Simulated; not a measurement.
# Cu2P2Na4, a composed functional: a self-consistent calculation at fixed positions

Program: an electronic-structure code (development build), plane waves with its own PAW datasets. The cell is strained, with displaced atoms. It was generated, and needn't be a real material. It carries a charge of -2 e.

## Input

Lengths are in Å, energies in eV and positions fractional. Keys for the starting density, mixing and convergence are left out.

```yaml
crystal:
  lattice:
    - [4.300971, 3.474369, 0.001516]
    - [4.295574, -3.467665, 0.01516]
    - [-0.010194, 0.01036, -5.245981]
  atoms:
    - { symbol: Cu, position: [0.516066, 0.4861, 0.980763] }
    - { symbol: Cu, position: [0.444834, 0.526982, 0.447015] }
    - { symbol: P, position: [0.23959, 0.761633, 0.771343] }
    - { symbol: P, position: [0.811853, 0.235412, 0.223506] }
    - { symbol: Na, position: [0.640018, 0.969398, 0.752054] }
    - { symbol: Na, position: [0.360052, 0.060979, 0.216505] }
    - { symbol: Na, position: [0.957042, 0.643622, 0.18676] }
    - { symbol: Na, position: [0.04003, 0.341817, 0.722516] }
kpoints:
  mp_grid: { grid: [4, 4, 4], shift: [0.0, 0.0, 0.5] }
magnetization:
  spin_polarized: false
scf:
  occupations: { method: fermi_dirac }
  lower_state_search: "off"
hamiltonian:
  pseudopotentials: { kind: paw }
  xc: { exchange: { rpbe: 0.24, pbe: 0.76 }, correlation: pbe }
total_charge: -2
basis:
  ecutwfc: 420
```

## Result

- Free energy: -20701.5925 eV per cell, -2587.6991 eV per atom (its zero depends on the PAW datasets)
- Energy extrapolated to zero smearing: -20701.5471 eV per cell
- Valence electrons: 86
- k-points at the start of the run: 32
- Spin: not polarised

Electrons near each atom are the smooth valence density's integral over a sphere (radii in Å: Cu 1.40, P 1.39, Na 1.40). The spheres may overlap, only waves up to 11 Å⁻¹ are summed, and the values aren't ionic charges.

| Atom | Electrons |
|---|---|
| Cu 1 | 18.86 |
| Cu 2 | 18.64 |
| P 3 | 4.72 |
| P 4 | 4.61 |
| Na 5 | 8.42 |
| Na 6 | 8.45 |
| Na 7 | 8.51 |
| Na 8 | 8.45 |

Long-wave Fourier components of the smooth valence density, as the integral over the cell of the density times exp(-iG·r), in electrons:

| h k l | d, Å | Re | Im |
|---|---|---|---|
| 1 0 0 | 5.405 | -26.7 | -4.34 |
| 0 1 0 | 5.397 | -27.9 | -0.47 |
| 0 0 1 | 5.246 | 5.40 | -2.94 |
| 1 1 0 | 4.298 | 15.1 | 2.30 |
| 0 1 -1 | 3.772 | -3.26 | -5.28 |
| 1 0 1 | 3.766 | -5.16 | 9.23 |
| 1 0 -1 | 3.763 | 3.39 | 4.24 |
| 0 1 1 | 3.751 | 2.50 | 2.66 |
| 1 -1 0 | 3.471 | 13.6 | 5.22 |
| 1 1 -1 | 3.331 | -2.09 | 1.12 |
| 1 1 1 | 3.318 | 0.03 | -3.33 |
| 1 -1 1 | 2.900 | -19.0 | -17.3 |
| 1 -1 -1 | 2.889 | 20.3 | -10.4 |
| 2 0 0 | 2.703 | 30.4 | 7.10 |

This state isn't known to be the ground state.
